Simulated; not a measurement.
# IrLiGa2, a composed functional: a self-consistent calculation at fixed positions

Program: an electronic-structure code (development build), plane waves with its own PAW datasets. The cell matches entry 1527263 of the Crystallography Open Database, at 1.008 times its volume per atom.

## Input

Lengths are in Å, energies in eV and positions fractional. Keys for the starting density, mixing and convergence are left out.

```yaml
crystal:
  lattice:
    - [0.0, 3.01022, 3.01022]
    - [3.01022, 0.0, 3.01022]
    - [3.01022, 3.01022, 0.0]
  atoms:
    - { symbol: Ir, position: [0.0, 0.0, 0.0] }
    - { symbol: Li, position: [0.5, 0.5, 0.5] }
    - { symbol: Ga, position: [0.25, 0.25, 0.25] }
    - { symbol: Ga, position: [0.75, 0.75, 0.75] }
kpoints:
  mp_grid: { grid: [5, 5, 5], shift: [0.0, 0.0, 0.0] }
magnetization:
  spin_polarized: false
scf:
  occupations: { method: fermi_dirac }
  lower_state_search: "off"
hamiltonian:
  pseudopotentials: { kind: paw }
  xc: { exchange: slater, correlation: lyp }
basis:
  ecutwfc: 420
```

## Result

- Free energy: -19106.2199 eV per cell, -4776.5550 eV per atom (its zero depends on the PAW datasets)
- Energy extrapolated to zero smearing: -19106.1859 eV per cell
- Valence electrons: 46
- k-points at the start of the run: 10
- Spin: not polarised

Electrons near each atom are the smooth valence density's integral over a sphere (radii in Å: Ir 1.40, Li 1.40, Ga 1.40). The spheres may overlap, only waves up to 11 Å⁻¹ are summed, and the values aren't ionic charges.

| Atom | Electrons |
|---|---|
| Ir 1 | 16.22 |
| Li 2 | 3.24 |
| Ga 3 | 12.31 |
| Ga 4 | 12.31 |

Long-wave Fourier components of the smooth valence density, as the integral over the cell of the density times exp(-iG·r), in electrons:

| h k l | d, Å | Re | Im |
|---|---|---|---|
| 0 1 0 | 3.476 | 9.31 | 0.00 |
| 1 0 0 | 3.476 | 9.31 | 0.00 |
| 1 1 1 | 3.476 | 9.31 | 0.00 |
| 0 0 1 | 3.476 | 9.31 | 0.00 |
| 0 1 1 | 3.010 | -6.30 | 0.00 |
| 1 0 1 | 3.010 | -6.30 | 0.00 |
| 1 1 0 | 3.010 | -6.30 | 0.00 |
| 1 2 1 | 2.128 | 22.3 | 0.00 |
| 2 1 1 | 2.128 | 22.3 | 0.00 |
| 0 1 -1 | 2.128 | 22.3 | 0.00 |
| 1 0 -1 | 2.128 | 22.3 | 0.00 |
| 1 1 2 | 2.128 | 22.3 | 0.00 |
| 1 -1 0 | 2.128 | 22.3 | 0.00 |
| 0 1 2 | 1.815 | 3.22 | 0.00 |

This state isn't known to be the ground state.
